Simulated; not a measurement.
# Sr2TiMgO6, LDA: a self-consistent calculation at fixed positions

Program: an electronic-structure code (development build), plane waves with its own PAW datasets. The cell is a known structure type with other elements put in, at an estimated volume. It was generated, and needn't be a real material.

## Input

Lengths are in Å, energies in eV and positions fractional. Keys for the starting density, mixing and convergence are left out.

```yaml
crystal:
  lattice:
    - [-0.0014533, 5.54605421, 0.0]
    - [5.54472967, 0.0, 0.0]
    - [2.77232491, 2.77150843, -3.94472059]
  atoms:
    - { symbol: Sr, position: [0.25154, 0.7515, 0.4998] }
    - { symbol: Sr, position: [0.74846, 0.2485, 0.5002] }
    - { symbol: Ti, position: [0.0, 0.0, 0.0] }
    - { symbol: Mg, position: [0.5, 0.5, 0.0] }
    - { symbol: O, position: [0.23148, 0.2408, 0.50606] }
    - { symbol: O, position: [0.76852, 0.7592, 0.49394] }
    - { symbol: O, position: [0.2188, 0.25862, 0.01536] }
    - { symbol: O, position: [0.7812, 0.74138, 0.98464] }
    - { symbol: O, position: [0.26686, 0.77728, 0.0164] }
    - { symbol: O, position: [0.73314, 0.22272, 0.9836] }
kpoints:
  mp_grid: { grid: [4, 4, 5], shift: [0.5, 0.5, 0.5] }
magnetization:
  spin_polarized: false
scf:
  occupations: { method: fermi_dirac }
  lower_state_search: "off"
hamiltonian:
  pseudopotentials: { kind: paw }
  xc: lda
basis:
  ecutwfc: 420
```

## Result

- Free energy: -14583.5338 eV per cell, -1458.3534 eV per atom (its zero depends on the PAW datasets)
- Energy extrapolated to zero smearing: -14583.3886 eV per cell
- Valence electrons: 78
- k-points at the start of the run: 40
- Spin: not polarised

Electrons near each atom are the smooth valence density's integral over a sphere (radii in Å: Sr 1.40, Ti 1.40, Mg 1.40, O 0.95). The spheres may overlap, only waves up to 11 Å⁻¹ are summed, and the values aren't ionic charges.

| Atom | Electrons |
|---|---|
| Sr 1 | 8.06 |
| Sr 2 | 8.06 |
| Ti 3 | 12.25 |
| Mg 4 | 10.24 |
| O 5 | 5.61 |
| O 6 | 5.61 |
| O 7 | 5.61 |
| O 8 | 5.61 |
| O 9 | 5.62 |
| O 10 | 5.62 |

Long-wave Fourier components of the smooth valence density, as its integral over the cell times exp(-iG·r), in electrons:

| h k l | d, Å | Re | Im |
|---|---|---|---|
| 1 0 0 | 4.538 | 2.98 | 0.00 |
| 0 1 1 | 4.537 | 1.88 | 0.00 |
| 1 0 1 | 4.536 | -1.01 | 0.00 |
| 0 1 0 | 4.536 | 2.90 | 0.00 |
| 0 0 1 | 3.945 | 14.5 | 0.00 |
| 1 -1 0 | 3.922 | 14.3 | 0.00 |
| 1 1 1 | 3.921 | 13.8 | 0.00 |
| 1 -1 -1 | 2.782 | 13.2 | 0.00 |
| 1 1 0 | 2.781 | 13.5 | 0.00 |
| 1 -1 1 | 2.781 | 13.5 | 0.00 |
| 1 1 2 | 2.781 | 12.7 | 0.00 |
| 2 0 1 | 2.773 | 14.2 | 0.00 |
| 0 2 1 | 2.772 | 14.5 | 0.00 |
| 1 0 -1 | 2.377 | 0.49 | 0.00 |

This state isn't known to be the ground state.
